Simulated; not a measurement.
# Ge2Lu, r2SCAN with spin-orbit coupling: a self-consistent calculation at fixed positions

Program: an electronic-structure code (development build), plane waves with its own PAW datasets. The cell is a known structure type with other elements put in, at an estimated volume. It was generated, and needn't be a real material.

## Input

Lengths are in Å, energies in eV and positions fractional. Keys for the starting density, mixing and convergence are left out.

```yaml
crystal:
  lattice:
    - [3.820271, 0.0, 0.0]
    - [-1.910135, 3.308452, 0.0]
    - [0.0, 0.0, 4.36419]
  atoms:
    - { symbol: Ge, position: [0.3333, 0.6667, 0.5] }
    - { symbol: Ge, position: [0.6666, 0.3333, 0.5] }
    - { symbol: Lu, position: [0.0, 0.0, 0.0] }
kpoints:
  mp_grid: { grid: [5, 5, 4], shift: [0.0, 0.0, 0.0] }
magnetization:
  noncollinear: true
  spin_orbit: true
scf:
  occupations: { method: fermi_dirac }
hamiltonian:
  pseudopotentials: { kind: paw_fr }
  xc: r2scan
basis:
  ecutwfc: 500
```

## Result

- Free energy: -23318.9549 eV per cell, -7772.9850 eV per atom (its zero depends on the PAW datasets)
- Energy extrapolated to zero smearing: -23318.9433 eV per cell
- Valence electrons: 53
- k-points at the start of the run: 27
- Spin: spinor wavefunctions, with every site's spin moment under 0.01 μB

Electrons near each atom are the smooth valence density's integral over a sphere (radii in Å: Ge 1.40, Lu 1.40). The spheres may overlap, only waves up to 11 Å⁻¹ are summed, and the values aren't ionic charges.

| Atom | Electrons |
|---|---|
| Ge 1 | 13.77 |
| Ge 2 | 13.77 |
| Lu 3 | 22.97 |

Long-wave Fourier components of the smooth valence density, as its integral over the cell times exp(-iG·r), in electrons:

| h k l | d, Å | Re | Im |
|---|---|---|---|
| 0 0 1 | 4.364 | -2.60 | 0.00 |
| 0 1 0 | 3.308 | 7.82 | 0.00 |
| 1 -1 0 | 3.308 | 7.82 | 0.00 |
| 1 0 0 | 3.308 | 7.82 | 0.00 |
| 0 1 1 | 2.636 | 24.7 | 0.00 |
| 0 1 -1 | 2.636 | 24.7 | 0.00 |
| 1 0 1 | 2.636 | 24.8 | 0.00 |
| 1 0 -1 | 2.636 | 24.8 | 0.00 |
| 1 -1 1 | 2.636 | 24.8 | 0.00 |
| 1 -1 -1 | 2.636 | 24.8 | 0.00 |
| 0 0 2 | 2.182 | 29.2 | 0.00 |
| 1 -2 0 | 1.910 | 26.0 | 0.00 |
| 1 1 0 | 1.910 | 26.0 | 0.00 |
| 2 -1 0 | 1.910 | 26.0 | 0.01 |

This state isn't known to be the ground state.
